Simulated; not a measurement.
# K4Au4S4, PBE: a self-consistent calculation at fixed positions

Program: an electronic-structure code (development build), plane waves with its own PAW datasets. The cell is strained, with displaced atoms. It was generated, and needn't be a real material.

## Input

Lengths are in Å, energies in eV and positions fractional. Keys for the starting density, mixing and convergence are left out.

```yaml
crystal:
  lattice:
    - [6.108144, 7.381063, 0.134167]
    - [2.974764, -3.626843, 0.012825]
    - [-0.082646, -0.045066, -6.687168]
  atoms:
    - { symbol: K, position: [0.187644, 0.615001, 0.750105] }
    - { symbol: K, position: [0.687053, 0.639062, 0.73929] }
    - { symbol: K, position: [0.317319, 0.386003, 0.244867] }
    - { symbol: K, position: [0.824996, 0.397886, 0.246227] }
    - { symbol: Au, position: [0.987647, 0.012735, 0.985028] }
    - { symbol: Au, position: [0.503878, 6.1e-05, 0.016621] }
    - { symbol: Au, position: [0.013271, 0.020584, 0.488099] }
    - { symbol: Au, position: [0.493689, 0.010169, 0.500789] }
    - { symbol: S, position: [0.387376, 0.186908, 0.763052] }
    - { symbol: S, position: [0.897189, 0.188909, 0.768592] }
    - { symbol: S, position: [0.106493, 0.786255, 0.240409] }
    - { symbol: S, position: [0.582695, 0.778417, 0.23417] }
kpoints:
  mp_grid: { grid: [2, 4, 3], shift: [0.0, 0.5, 0.0] }
magnetization:
  spin_polarized: false
scf:
  occupations: { method: fermi_dirac }
  lower_state_search: "off"
hamiltonian:
  pseudopotentials: { kind: paw }
  xc: pbe
basis:
  ecutwfc: 420
```

## Result

- Free energy: -62362.6871 eV per cell, -5196.8906 eV per atom (its zero depends on the PAW datasets)
- Energy extrapolated to zero smearing: -62362.6871 eV per cell
- Valence electrons: 136
- k-points at the start of the run: 12
- Spin: not polarised

Electrons near each atom are the smooth valence density's integral over a sphere (radii in Å: K 1.40, Au 1.40, S 1.32). The spheres may overlap, only waves up to 11 Å⁻¹ are summed, and the values aren't ionic charges.

| Atom | Electrons |
|---|---|
| K 1 | 7.89 |
| K 2 | 7.88 |
| K 3 | 7.91 |
| K 4 | 7.88 |
| Au 5 | 18.38 |
| Au 6 | 18.35 |
| Au 7 | 17.96 |
| Au 8 | 17.99 |
| S 9 | 5.57 |
| S 10 | 6.13 |
| S 11 | 5.50 |
| S 12 | 5.95 |

Long-wave Fourier components of the smooth valence density, as the integral over the cell of the density times exp(-iG·r), in electrons:

| h k l | d, Å | Re | Im |
|---|---|---|---|
| 1 0 0 | 9.401 | -0.03 | -1.55 |
| 0 0 1 | 6.685 | 1.61 | -1.40 |
| 1 0 -1 | 5.523 | 0.85 | 1.15 |
| 1 0 1 | 5.376 | -0.47 | 5.38 |
| 2 0 0 | 4.700 | 48.3 | 1.76 |
| 0 1 0 | 4.604 | 46.2 | -2.53 |
| 1 -1 0 | 4.488 | 0.14 | 2.90 |
| 2 0 -1 | 3.898 | -3.27 | 6.73 |
| 1 1 0 | 3.853 | -1.50 | -2.85 |
| 0 1 -1 | 3.811 | 2.71 | -0.24 |
| 2 0 1 | 3.794 | 4.14 | 0.22 |
| 0 1 1 | 3.773 | -2.12 | 2.11 |
| 1 -1 -1 | 3.732 | 0.51 | 1.29 |
| 1 -1 1 | 3.721 | -1.55 | 6.04 |

This state isn't known to be the ground state.
